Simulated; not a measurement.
# Bi2Pd4O8Li2, a composed functional: a self-consistent calculation at fixed positions

Program: an electronic-structure code (development build), plane waves with its own PAW datasets. The cell is a slab in vacuum. It was generated, and needn't be a real material.

## Input

Lengths are in Å, energies in eV and positions fractional. Keys for the starting density, mixing and convergence are left out.

```yaml
crystal:
  lattice:
    - [8.090648, 0.0, 0.0]
    - [-0.123371, 6.753261, 0.0]
    - [0.0, 0.0, 20.2344896]
  atoms:
    - { symbol: Bi, position: [0.772528, 0.250087, 0.43016682] }
    - { symbol: Bi, position: [0.455834, 0.742425, 0.51916792] }
    - { symbol: Pd, position: [0.107747, 0.025181, 0.46873843] }
    - { symbol: Pd, position: [0.10825, 0.505264, 0.47282542] }
    - { symbol: Pd, position: [0.76219, 0.474933, 0.57992516] }
    - { symbol: Pd, position: [0.757807, 0.955181, 0.57133443] }
    - { symbol: O, position: [0.204086, 0.227894, 0.52145554] }
    - { symbol: O, position: [0.036167, 0.525715, 0.57344865] }
    - { symbol: O, position: [0.517519, 0.244123, 0.42007484] }
    - { symbol: O, position: [0.978786, 0.937649, 0.5690065] }
    - { symbol: O, position: [0.045022, 0.743933, 0.43814307] }
    - { symbol: O, position: [0.492163, 0.957166, 0.5790559] }
    - { symbol: O, position: [0.712803, 0.725492, 0.51917097] }
    - { symbol: O, position: [0.488131, 0.428235, 0.56705123] }
    - { symbol: Li, position: [0.789397, 0.760055, 0.42601672] }
    - { symbol: Li, position: [0.436012, 0.233456, 0.52057107] }
kpoints:
  mp_grid: { grid: [3, 3, 1], shift: [0.5, 0.0, 0.0] }
magnetization:
  spin_polarized: false
scf:
  occupations: { method: fermi_dirac }
  lower_state_search: "off"
hamiltonian:
  pseudopotentials: { kind: paw }
  xc: { exchange: rpbe, correlation: lyp }
efield:
  axis: 3
  dipole_correction: true
basis:
  ecutwfc: 420
```

## Result

- Free energy: -57659.3866 eV per cell, -3603.7117 eV per atom (its zero depends on the PAW datasets)
- Energy extrapolated to zero smearing: -57659.1701 eV per cell
- Valence electrons: 156
- k-points at the start of the run: 5
- Spin: not polarised

Electrons near each atom are the smooth valence density's integral over a sphere (radii in Å: Bi 1.40, Pd 1.40, O 0.95, Li 1.40). The spheres may overlap, only waves up to 11 Å⁻¹ are summed, and the values aren't ionic charges.

| Atom | Electrons |
|---|---|
| Bi 1 | 12.74 |
| Bi 2 | 13.06 |
| Pd 3 | 17.27 |
| Pd 4 | 17.33 |
| Pd 5 | 16.93 |
| Pd 6 | 17.68 |
| O 7 | 5.53 |
| O 8 | 5.33 |
| O 9 | 5.48 |
| O 10 | 5.49 |
| O 11 | 5.64 |
| O 12 | 5.67 |
| O 13 | 5.73 |
| O 14 | 5.51 |
| Li 15 | 2.74 |
| Li 16 | 4.12 |

Long-wave Fourier components of the smooth valence density, as its integral over the cell times exp(-iG·r), in electrons:

| h k l | d, Å | Re | Im |
|---|---|---|---|
| 0 0 1 | 20.235 | -144 | 11.4 |
| 0 0 2 | 10.117 | 112 | -19.2 |
| 1 0 0 | 8.089 | 15.2 | 20.9 |
| 1 0 1 | 7.511 | -26.0 | -22.3 |
| 1 0 -1 | 7.511 | -3.44 | -10.0 |
| 0 1 0 | 6.753 | -0.99 | 1.60 |
| 0 0 3 | 6.745 | -68.3 | 21.2 |
| 0 1 1 | 6.406 | -7.33 | -3.69 |
| 0 1 -1 | 6.406 | 8.86 | -1.20 |
| 1 0 2 | 6.318 | 33.4 | 15.5 |
| 1 0 -2 | 6.318 | -6.76 | -8.26 |
| 0 1 2 | 5.617 | 13.8 | 6.53 |
| 0 1 -2 | 5.617 | -14.3 | 2.63 |
| 1 -1 0 | 5.231 | -0.72 | -0.22 |

This state isn't known to be the ground state.
